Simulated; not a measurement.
# Si2CdSe4, r2SCAN: a self-consistent calculation at fixed positions

Program: an electronic-structure code (development build), plane waves with its own PAW datasets. The cell is a known structure type with other elements put in, at an estimated volume, with no exact symmetry. It was generated, and needn't be a real material.

## Input

Lengths are in Å, energies in eV and positions fractional. Keys for the starting density, mixing and convergence are left out.

```yaml
crystal:
  lattice:
    - [-0.05777038, 5.58533987, 0.01129962]
    - [5.71385012, -0.05777038, -0.04079881]
    - [2.86489498, 2.75357775, -5.13851276]
  atoms:
    - { symbol: Si, position: [0.490788, 0.492153, 0.007634] }
    - { symbol: Si, position: [0.764129, 0.26144, 0.502635] }
    - { symbol: Cd, position: [0.985148, 0.972762, 0.016116] }
    - { symbol: Se, position: [0.363897, 0.380276, 0.727898] }
    - { symbol: Se, position: [0.567317, 0.13209, 0.267501] }
    - { symbol: Se, position: [0.859808, 0.848656, 0.756684] }
    - { symbol: Se, position: [0.130543, 0.586095, 0.277343] }
kpoints:
  mp_grid: { grid: [4, 4, 4], shift: [0.5, 0.0, 0.0] }
magnetization:
  spin_polarized: false
scf:
  occupations: { method: fermi_dirac }
  lower_state_search: "off"
hamiltonian:
  pseudopotentials: { kind: paw }
  xc: r2scan
basis:
  ecutwfc: 500
```

## Result

- Free energy: -31458.6931 eV per cell, -4494.0990 eV per atom (its zero depends on the PAW datasets)
- Energy extrapolated to zero smearing: -31458.6132 eV per cell
- Valence electrons: 92
- k-points at the start of the run: 32
- Spin: not polarised

Electrons near each atom are the smooth valence density's integral over a sphere (radii in Å: Si 1.40, Cd 1.40, Se 1.40). The spheres may overlap, only waves up to 11 Å⁻¹ are summed, and the values aren't ionic charges.

| Atom | Electrons |
|---|---|
| Si 1 | 3.64 |
| Si 2 | 3.50 |
| Cd 3 | 18.96 |
| Se 4 | 15.15 |
| Se 5 | 15.19 |
| Se 6 | 15.28 |
| Se 7 | 15.35 |

Long-wave Fourier components of the smooth valence density, as its integral over the cell times exp(-iG·r), in electrons:

| h k l | d, Å | Re | Im |
|---|---|---|---|
| 0 0 1 | 5.123 | 11.8 | -1.62 |
| 0 1 1 | 5.020 | 12.5 | 5.63 |
| 0 1 0 | 4.960 | 9.59 | -0.92 |
| 1 0 0 | 4.911 | 11.2 | -0.40 |
| 1 0 1 | 4.896 | 11.1 | 3.52 |
| 1 -1 0 | 4.035 | 17.0 | -2.34 |
| 1 1 1 | 3.953 | 15.5 | 1.08 |
| 1 -1 -1 | 3.190 | 20.0 | -43.4 |
| 1 -1 1 | 3.150 | 16.1 | 40.4 |
| 1 1 2 | 3.141 | 21.1 | -43.3 |
| 1 1 0 | 3.119 | 6.41 | 47.1 |
| 0 1 2 | 2.950 | 12.3 | 0.79 |
| 1 0 -1 | 2.919 | 16.7 | 1.60 |
| 0 1 -1 | 2.913 | 17.9 | 5.25 |

This state isn't known to be the ground state.
